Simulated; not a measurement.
# Ag2S4SnFe, PBE: a self-consistent calculation at fixed positions

Program: an electronic-structure code (development build), plane waves with its own PAW datasets. The cell is a known structure type with other elements put in, at an estimated volume. It was generated, and needn't be a real material.

## Input

Lengths are in Å, energies in eV and positions fractional. Keys for the starting density, mixing and convergence are left out.

```yaml
crystal:
  lattice:
    - [5.579082, 0.0, 0.0]
    - [0.0, 5.579082, 0.0]
    - [0.0, 0.0, 5.579082]
  atoms:
    - { symbol: Ag, position: [0.0, 0.5, 0.5003] }
    - { symbol: Ag, position: [0.5, 0.0, 0.4997] }
    - { symbol: S, position: [0.2552, 0.2551, 0.2554] }
    - { symbol: S, position: [0.2551, 0.7448, 0.7446] }
    - { symbol: S, position: [0.7448, 0.7449, 0.2554] }
    - { symbol: S, position: [0.7449, 0.2552, 0.7446] }
    - { symbol: Sn, position: [0.0, 0.0, 0.0] }
    - { symbol: Fe, position: [0.5, 0.5, 0.0] }
kpoints:
  mp_grid: { grid: [3, 3, 3], shift: [0.0, 0.0, 0.0] }
magnetization:
  spin_polarized: false
scf:
  occupations: { method: fermi_dirac }
  lower_state_search: "off"
hamiltonian:
  pseudopotentials: { kind: paw }
  xc: pbe
basis:
  ecutwfc: 420
```

## Result

- Free energy: -29294.0499 eV per cell, -3661.7562 eV per atom (its zero depends on the PAW datasets)
- Energy extrapolated to zero smearing: -29293.9091 eV per cell
- Valence electrons: 92
- k-points at the start of the run: 6
- Spin: not polarised

Electrons near each atom are the smooth valence density's integral over a sphere (radii in Å: Ag 1.40, S 1.32, Sn 1.40, Fe 1.40). The spheres may overlap, only waves up to 11 Å⁻¹ are summed, and the values aren't ionic charges.

| Atom | Electrons |
|---|---|
| Ag 1 | 18.29 |
| Ag 2 | 18.29 |
| S 3 | 5.44 |
| S 4 | 5.44 |
| S 5 | 5.44 |
| S 6 | 5.44 |
| Sn 7 | 12.30 |
| Fe 8 | 15.40 |

Long-wave Fourier components of the smooth valence density, as its integral over the cell times exp(-iG·r), in electrons:

| h k l | d, Å | Re | Im |
|---|---|---|---|
| 0 0 1 | 5.579 | -8.13 | 0.00 |
| 0 1 0 | 5.579 | -3.41 | 0.00 |
| 1 0 0 | 5.579 | -3.41 | 0.00 |
| 0 1 1 | 3.945 | -3.17 | -0.06 |
| 0 1 -1 | 3.945 | -3.17 | 0.06 |
| 1 0 1 | 3.945 | -3.17 | 0.06 |
| 1 0 -1 | 3.945 | -3.17 | -0.06 |
| 1 1 0 | 3.945 | -6.90 | 0.00 |
| 1 -1 0 | 3.945 | -6.90 | 0.00 |
| 1 1 1 | 3.221 | 46.9 | 11.7 |
| 1 1 -1 | 3.221 | 46.9 | -11.7 |
| 1 -1 1 | 3.221 | 46.9 | -11.7 |
| 1 -1 -1 | 3.221 | 46.9 | 11.7 |
| 0 0 2 | 2.789 | 33.3 | 0.00 |

This state isn't known to be the ground state.
